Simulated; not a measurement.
# PtSb2, a composed functional: a self-consistent calculation at fixed positions

Program: an electronic-structure code (development build), plane waves with its own PAW datasets. The cell is a crystal's, with a point defect. It was generated, and needn't be a real material.

## Input

Lengths are in Å, energies in eV and positions fractional. Keys for the starting density, mixing and convergence are left out.

```yaml
crystal:
  lattice:
    - [0.019938, 3.287033, 3.304835]
    - [3.247883, 0.044524, 3.280249]
    - [3.252584, 3.267148, 0.039823]
  atoms:
    - { symbol: Pt, position: [0.274411, 0.262729, 0.22089] }
    - { symbol: Sb, position: [0.76009, 0.719387, 0.725143] }
    - { symbol: Sb, position: [0.992363, 0.006249, 0.994345] }
kpoints:
  mp_grid: { grid: [5, 5, 5], shift: [0.5, 0.0, 0.0] }
magnetization:
  spin_polarized: false
scf:
  occupations: { method: fermi_dirac }
  lower_state_search: "off"
hamiltonian:
  pseudopotentials: { kind: paw }
  xc:
    exchange: { pbe: { weight: 1.0, kappa: 1.039, mu: 0.1518 } }
    correlation: lda
basis:
  ecutwfc: 420
```

## Result

- Free energy: -25476.7512 eV per cell, -8492.2504 eV per atom (its zero depends on the PAW datasets)
- Energy extrapolated to zero smearing: -25476.7374 eV per cell
- Valence electrons: 48
- k-points at the start of the run: 63
- Spin: not polarised

Electrons near each atom are the smooth valence density's integral over a sphere (radii in Å: Pt 1.40, Sb 1.40). The spheres may overlap, only waves up to 11 Å⁻¹ are summed, and the values aren't ionic charges.

| Atom | Electrons |
|---|---|
| Pt 1 | 16.99 |
| Sb 2 | 13.19 |
| Sb 3 | 13.34 |

Long-wave Fourier components of the smooth valence density, as its integral over the cell times exp(-iG·r), in electrons:

| h k l | d, Å | Re | Im |
|---|---|---|---|
| 1 1 1 | 3.800 | 14.1 | 3.46 |
| 1 0 0 | 3.768 | 9.08 | -1.97 |
| 0 0 1 | 3.738 | 11.1 | -2.10 |
| 0 1 0 | 3.731 | 7.37 | -3.13 |
| 1 1 0 | 3.272 | -11.4 | 1.60 |
| 1 0 1 | 3.254 | -11.7 | -0.42 |
| 0 1 1 | 3.240 | -11.0 | -4.45 |
| 2 1 1 | 2.330 | 21.8 | 0.51 |
| 1 2 1 | 2.308 | 21.0 | 2.14 |
| 1 1 2 | 2.305 | 21.1 | 4.54 |
| 1 0 -1 | 2.297 | 21.1 | -4.05 |
| 1 -1 0 | 2.288 | 21.3 | -1.71 |
| 0 1 -1 | 2.285 | 21.2 | -2.32 |
| 2 2 1 | 1.985 | 1.63 | -0.40 |

This state isn't known to be the ground state.
